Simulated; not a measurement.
# O4YRbBi2, PBE: a self-consistent calculation at fixed positions

Program: an electronic-structure code (development build), plane waves with its own PAW datasets. The cell is a known structure type with other elements put in, then strained and with its atoms displaced. It was generated, and needn't be a real material.

## Input

Lengths are in Å, energies in eV and positions fractional. Keys for the starting density, mixing and convergence are left out.

```yaml
crystal:
  lattice:
    - [4.061454, -0.054751, -0.009888]
    - [-0.054751, 3.963265, -0.027073]
    - [-0.022823, -0.062491, 9.231946]
  atoms:
    - { symbol: O, position: [0.503718, 0.009046, 0.848085] }
    - { symbol: O, position: [0.955861, 0.50713, 0.857216] }
    - { symbol: O, position: [0.513252, 0.015709, 0.140511] }
    - { symbol: O, position: [0.011161, 0.518369, 0.14575] }
    - { symbol: "Y", position: [0.967507, 0.998419, 0.998173] }
    - { symbol: Rb, position: [0.005049, 0.970703, 0.501958] }
    - { symbol: Bi, position: [0.489254, 0.510404, 0.728645] }
    - { symbol: Bi, position: [0.492337, 0.508296, 0.28311] }
kpoints:
  mp_grid: { grid: [5, 5, 2], shift: [0.0, 0.0, 0.5] }
magnetization:
  spin_polarized: false
scf:
  occupations: { method: fermi_dirac }
  lower_state_search: "off"
hamiltonian:
  pseudopotentials: { kind: paw }
  xc: pbe
basis:
  ecutwfc: 420
```

## Result

- Free energy: -34180.6101 eV per cell, -4272.5763 eV per atom (its zero depends on the PAW datasets)
- Energy extrapolated to zero smearing: -34180.5707 eV per cell
- Valence electrons: 74
- k-points at the start of the run: 25
- Spin: not polarised

Electrons near each atom are the smooth valence density's integral over a sphere (radii in Å: O 0.95, Y 1.40, Rb 1.40, Bi 1.40). The spheres may overlap, only waves up to 11 Å⁻¹ are summed, and the values aren't ionic charges.

| Atom | Electrons |
|---|---|
| O 1 | 5.64 |
| O 2 | 5.63 |
| O 3 | 5.60 |
| O 4 | 5.59 |
| Y 5 | 8.87 |
| Rb 6 | 7.54 |
| Bi 7 | 12.78 |
| Bi 8 | 12.69 |

Long-wave Fourier components of the smooth valence density, as its integral over the cell times exp(-iG·r), in electrons:

| h k l | d, Å | Re | Im |
|---|---|---|---|
| 0 0 1 | 9.231 | 11.5 | 0.54 |
| 0 0 2 | 4.616 | -12.2 | 1.37 |
| 1 0 0 | 4.060 | -8.03 | 1.69 |
| 0 1 0 | 3.962 | -7.70 | 2.26 |
| 1 0 -1 | 3.724 | 5.49 | 3.03 |
| 1 0 1 | 3.710 | 3.60 | 2.25 |
| 0 1 -1 | 3.659 | 4.62 | -1.29 |
| 0 1 1 | 3.623 | 4.58 | -0.79 |
| 0 0 3 | 3.077 | -7.81 | -1.23 |
| 1 0 -2 | 3.057 | 25.9 | 2.60 |
| 1 0 2 | 3.041 | 23.2 | 0.48 |
| 0 1 -2 | 3.027 | 23.9 | 1.18 |
| 0 1 2 | 2.986 | 23.7 | -1.36 |
| 1 -1 0 | 2.875 | 6.23 | 0.08 |

This state isn't known to be the ground state.
